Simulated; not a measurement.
# CoMgBa2O6, PBE: a self-consistent calculation at fixed positions

Program: an electronic-structure code (development build), plane waves with its own PAW datasets. The cell is a known structure type with other elements put in, then strained and with its atoms displaced. It was generated, and needn't be a real material.

## Input

Lengths are in Å, energies in eV and positions fractional. Keys for the starting density, mixing and convergence are left out.

```yaml
crystal:
  lattice:
    - [0.082968, 4.212734, 4.055377]
    - [4.006898, 0.087663, 4.050683]
    - [3.99033, 4.191472, 0.104231]
  atoms:
    - { symbol: Co, position: [0.961896, 0.991984, 0.978878] }
    - { symbol: Mg, position: [0.513611, 0.44633, 0.525525] }
    - { symbol: Ba, position: [0.228815, 0.271267, 0.233617] }
    - { symbol: Ba, position: [0.763867, 0.717212, 0.763833] }
    - { symbol: O, position: [0.731955, 0.282082, 0.226988] }
    - { symbol: O, position: [0.237307, 0.712013, 0.223238] }
    - { symbol: O, position: [0.219805, 0.754531, 0.74518] }
    - { symbol: O, position: [0.718369, 0.234237, 0.823155] }
    - { symbol: O, position: [0.23959, 0.240887, 0.796891] }
    - { symbol: O, position: [0.771167, 0.711714, 0.299296] }
kpoints:
  mp_grid: { grid: [4, 4, 4], shift: [0.5, 0.5, 0.0] }
magnetization:
  spin_polarized: false
scf:
  occupations: { method: fermi_dirac }
  lower_state_search: "off"
hamiltonian:
  pseudopotentials: { kind: paw }
  xc: pbe
basis:
  ecutwfc: 420
```

## Result

- Free energy: -22355.3098 eV per cell, -2235.5310 eV per atom (its zero depends on the PAW datasets)
- Energy extrapolated to zero smearing: -22355.1017 eV per cell
- Valence electrons: 83
- k-points at the start of the run: 32
- Spin: not polarised

Electrons near each atom are the smooth valence density's integral over a sphere (radii in Å: Co 1.39, Mg 1.40, Ba 1.40, O 0.95). The spheres may overlap, only waves up to 11 Å⁻¹ are summed, and the values aren't ionic charges.

| Atom | Electrons |
|---|---|
| Co 1 | 17.56 |
| Mg 2 | 9.88 |
| Ba 3 | 7.47 |
| Ba 4 | 7.44 |
| O 5 | 5.58 |
| O 6 | 5.49 |
| O 7 | 5.58 |
| O 8 | 5.72 |
| O 9 | 5.56 |
| O 10 | 5.56 |

Long-wave Fourier components of the smooth valence density, as its integral over the cell times exp(-iG·r), in electrons:

| h k l | d, Å | Re | Im |
|---|---|---|---|
| 1 1 1 | 4.766 | 7.43 | 5.52 |
| 1 0 0 | 4.635 | 8.03 | 4.06 |
| 0 1 0 | 4.634 | 1.97 | -2.29 |
| 0 0 1 | 4.604 | 11.2 | 2.77 |
| 1 0 1 | 4.157 | 20.0 | 1.94 |
| 1 1 0 | 3.999 | 20.2 | 7.64 |
| 0 1 1 | 3.956 | 20.3 | 2.41 |
| 2 1 1 | 2.921 | 14.8 | 9.94 |
| 1 1 2 | 2.889 | 15.7 | 0.37 |
| 1 2 1 | 2.848 | 13.5 | 11.9 |
| 0 1 -1 | 2.845 | 16.7 | -5.59 |
| 1 -1 0 | 2.843 | 15.5 | -4.27 |
| 1 0 -1 | 2.778 | 15.5 | 1.31 |
| 2 1 2 | 2.522 | -1.36 | 7.80 |

This state isn't known to be the ground state.
